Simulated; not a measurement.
# CuCl2Ca2O2, r2SCAN: a self-consistent calculation at fixed positions

Program: an electronic-structure code (development build), plane waves with its own PAW datasets. The cell matches entry 1550295 of the Crystallography Open Database, at 1.041 times its volume per atom.

## Input

Lengths are in Å, energies in eV and positions fractional. Keys for the starting density, mixing and convergence are left out.

```yaml
crystal:
  lattice:
    - [-1.96029058, 1.96029058, 7.61822233]
    - [1.96029058, -1.96029058, 7.61822233]
    - [1.96029058, 1.96029058, -7.61822233]
  atoms:
    - { symbol: Cu, position: [0.5, 0.5, 0.0] }
    - { symbol: Cl, position: [0.31738, 0.31738, 0.0] }
    - { symbol: Cl, position: [0.68262, 0.68262, 0.0] }
    - { symbol: Ca, position: [0.10434, 0.10434, 0.0] }
    - { symbol: Ca, position: [0.89566, 0.89566, 0.0] }
    - { symbol: O, position: [0.5, 0.0, 0.5] }
    - { symbol: O, position: [0.0, 0.5, 0.5] }
kpoints:
  mp_grid: { grid: [5, 5, 6], shift: [0.0, 0.0, 0.5] }
magnetization:
  spin_polarized: true
scf:
  occupations: { method: gaussian, width: 0.0506 }
hamiltonian:
  pseudopotentials: { kind: paw }
  xc: r2scan
basis:
  ecutwfc: 500
```

## Result

- Free energy: -13589.7876 eV per cell, -1941.3982 eV per atom (its zero depends on the PAW datasets)
- Energy extrapolated to zero smearing: -13589.7872 eV per cell
- Valence electrons: 65
- k-points at the start of the run: 45
- Spin: collinear, with every site's spin moment under 0.01 μB

Electrons near each atom are the smooth valence density's integral over a sphere (radii in Å: Cu 1.40, Cl 1.28, Ca 1.40, O 0.95). The spheres may overlap, only waves up to 11 Å⁻¹ are summed, and the values aren't ionic charges.

| Atom | Electrons |
|---|---|
| Cu 1 | 19.09 |
| Cl 2 | 6.25 |
| Cl 3 | 6.25 |
| Ca 4 | 8.39 |
| Ca 5 | 8.39 |
| O 6 | 5.70 |
| O 7 | 5.70 |

Long-wave Fourier components of the smooth valence density, as its integral over the cell times exp(-iG·r), in electrons:

| h k l | d, Å | Re | Im |
|---|---|---|---|
| 1 1 -1 | 7.618 | 25.8 | 0.00 |
| 2 2 -2 | 3.809 | 13.5 | 0.00 |
| 1 0 -1 | 3.797 | -9.12 | 0.00 |
| 0 1 0 | 3.797 | -9.11 | 0.00 |
| 0 1 -1 | 3.797 | -9.12 | 0.00 |
| 1 0 0 | 3.797 | -9.11 | 0.00 |
| 2 1 -2 | 3.103 | -11.9 | 0.00 |
| 1 2 -2 | 3.103 | -11.9 | 0.00 |
| 1 2 -1 | 3.103 | -11.9 | 0.00 |
| 2 1 -1 | 3.103 | -11.9 | 0.00 |
| 0 0 1 | 2.772 | 22.1 | 0.00 |
| 1 -1 0 | 2.772 | 22.1 | 0.00 |
| 0 2 -1 | 2.605 | 4.23 | 0.00 |
| 1 1 -2 | 2.605 | 4.23 | 0.00 |

This state isn't known to be the ground state.
